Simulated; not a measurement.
# I4Cu4, LDA with spin-orbit coupling: a self-consistent calculation at fixed positions

Program: an electronic-structure code (development build), plane waves with its own PAW datasets. The cell is a crystal's, with a point defect. It was generated, and needn't be a real material.

## Input

Lengths are in Å, energies in eV and positions fractional. Keys for the starting density, mixing and convergence are left out.

```yaml
crystal:
  lattice:
    - [4.375014, -0.076973, 0.070708]
    - [-0.076973, 4.327059, -0.079764]
    - [0.223176, -0.25176, 13.099966]
  atoms:
    - { symbol: I, position: [0.012051, 0.922073, 0.001699] }
    - { symbol: Cu, position: [0.53621, 0.019132, 0.5213], spin: 1, spin_axis: [0.01703, -0.01921, 0.99967] }
    - { symbol: Cu, position: [0.477836, 0.456708, 0.987647], spin: 1, spin_axis: [0.01703, -0.01921, 0.99967] }
    - { symbol: Cu, position: [0.975776, 0.560362, 0.514894], spin: 1, spin_axis: [0.01703, -0.01921, 0.99967] }
    - { symbol: Cu, position: [0.320053, 0.258744, 0.162456], spin: 1, spin_axis: [0.01703, -0.01921, 0.99967] }
    - { symbol: I, position: [0.238148, 0.251072, 0.643006] }
    - { symbol: I, position: [0.714123, 0.762487, 0.356621] }
    - { symbol: I, position: [0.74299, 0.741992, 0.842122] }
kpoints:
  mp_grid: { grid: [4, 4, 2], shift: [0.0, 0.0, 0.0] }
magnetization:
  noncollinear: true
  spin_orbit: true
scf:
  occupations: { method: fermi_dirac }
hamiltonian:
  pseudopotentials: { kind: paw_fr }
  xc: lda
total_charge: 2
basis:
  ecutwfc: 420
```

## Result

- Free energy: -55666.4444 eV per cell, -6958.3056 eV per atom (its zero depends on the PAW datasets)
- Energy extrapolated to zero smearing: -55666.3529 eV per cell
- Valence electrons: 142
- k-points at the start of the run: 32
- Spin: spinor wavefunctions, with every site's spin moment under 0.01 μB

Electrons near each atom are the smooth valence density's integral over a sphere (radii in Å: I 1.40, Cu 1.40). The spheres may overlap, only waves up to 11 Å⁻¹ are summed, and the values aren't ionic charges.

| Atom | Electrons |
|---|---|
| I 1 | 14.96 |
| Cu 2 | 18.49 |
| Cu 3 | 18.17 |
| Cu 4 | 18.15 |
| Cu 5 | 17.87 |
| I 6 | 15.07 |
| I 7 | 14.95 |
| I 8 | 15.04 |

Long-wave Fourier components of the smooth valence density, as its integral over the cell times exp(-iG·r), in electrons:

| h k l | d, Å | Re | Im |
|---|---|---|---|
| 0 0 1 | 13.088 | -3.81 | 3.31 |
| 0 0 2 | 6.544 | 46.2 | -7.73 |
| 1 0 0 | 4.371 | -12.8 | 0.60 |
| 0 0 3 | 4.363 | -7.86 | 15.2 |
| 0 1 0 | 4.323 | -4.17 | 2.02 |
| 1 0 1 | 4.187 | -10.8 | -3.55 |
| 0 1 -1 | 4.150 | -2.48 | -2.94 |
| 1 0 -1 | 4.106 | -2.60 | -16.3 |
| 0 1 1 | 4.061 | -11.5 | -5.34 |
| 1 0 2 | 3.690 | -43.9 | 5.00 |
| 0 1 -2 | 3.670 | 42.5 | 10.3 |
| 1 0 -2 | 3.582 | 43.7 | 3.78 |
| 0 1 2 | 3.547 | -48.8 | 4.71 |
| 0 0 4 | 3.272 | 16.2 | -5.07 |

This state isn't known to be the ground state.
